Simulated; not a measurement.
# Gd2Ag4Si4, PBE: a self-consistent calculation at fixed positions

Program: an electronic-structure code (development build), plane waves with its own PAW datasets. The cell is a known structure type with other elements put in, at an estimated volume. It was generated, and needn't be a real material.

## Input

Lengths are in Å, energies in eV and positions fractional. Keys for the starting density, mixing and convergence are left out.

```yaml
crystal:
  lattice:
    - [0.0, 4.28784617, 0.0]
    - [8.57569235, 0.0, 0.0]
    - [2.14392258, 2.14392258, -5.63944945]
  atoms:
    - { symbol: Gd, position: [0.0, 0.0, 0.0], spin: 7.0 }
    - { symbol: Gd, position: [0.0, 0.5, 0.0], spin: 7.0 }
    - { symbol: Ag, position: [0.75, 0.125, 0.5] }
    - { symbol: Ag, position: [0.75, 0.625, 0.5] }
    - { symbol: Ag, position: [0.25, 0.375, 0.5] }
    - { symbol: Ag, position: [0.25, 0.875, 0.5] }
    - { symbol: Si, position: [0.375, 0.1875, 0.25] }
    - { symbol: Si, position: [0.375, 0.6875, 0.25] }
    - { symbol: Si, position: [0.625, 0.3125, 0.75] }
    - { symbol: Si, position: [0.625, 0.8125, 0.75] }
kpoints:
  mp_grid: { grid: [5, 3, 3], shift: [0.5, 0.5, 0.0] }
magnetization:
  spin_polarized: true
  magnetic_field: -2.49
scf:
  occupations: { method: fermi_dirac, width: 0.0681 }
hamiltonian:
  pseudopotentials: { kind: paw }
  xc: pbe
basis:
  ecutwfc: 420
```

## Result

- Free energy: -51572.6801 eV per cell, -5157.2680 eV per atom (its zero depends on the PAW datasets)
- Energy extrapolated to zero smearing: -51572.6370 eV per cell
- Valence electrons: 128
- k-points at the start of the run: 23
- Spin: collinear
- Total spin moment of the cell: about -13.9 μB

Electrons near each atom are the smooth valence density's integral over a sphere (radii in Å: Gd 1.40, Ag 1.40, Si 1.40). The spheres may overlap, only waves up to 11 Å⁻¹ are summed, and the values aren't ionic charges. The spin moments are the program's own, from other spheres that don't overlap.

| Atom | Electrons | Spin moment, μB |
|---|---|---|
| Gd 1 | 15.57 | -6.93 |
| Gd 2 | 15.57 | -6.93 |
| Ag 3 | 18.24 | 0.01 |
| Ag 4 | 18.24 | 0.01 |
| Ag 5 | 18.24 | 0.01 |
| Ag 6 | 18.24 | 0.01 |
| Si 7 | 3.27 | 0.02 |
| Si 8 | 3.27 | 0.02 |
| Si 9 | 3.27 | 0.02 |
| Si 10 | 3.27 | 0.02 |

Long-wave Fourier components of the smooth valence density, as its integral over the cell times exp(-iG·r), in electrons:

| h k l | d, Å | Re | Im |
|---|---|---|---|
| 0 0 1 | 5.639 | -37.1 | 0.00 |
| 0 2 0 | 4.008 | 19.9 | 0.00 |
| 1 0 0 | 4.008 | 19.8 | 0.00 |
| 1 0 1 | 4.008 | 19.9 | 0.00 |
| 0 2 1 | 4.008 | 19.9 | 0.00 |
| 1 -2 0 | 3.032 | -25.7 | 0.00 |
| 1 2 1 | 3.032 | -25.7 | 0.00 |
| 0 2 -1 | 2.827 | 22.1 | 0.00 |
| 1 0 2 | 2.827 | 22.1 | 0.00 |
| 1 0 -1 | 2.827 | 22.1 | 0.00 |
| 0 2 2 | 2.827 | 22.1 | 0.00 |
| 0 0 2 | 2.820 | 64.1 | 0.00 |
| 1 2 0 | 2.671 | 64.5 | 0.00 |
| 1 -2 1 | 2.671 | 64.5 | 0.00 |

This state isn't known to be the ground state.
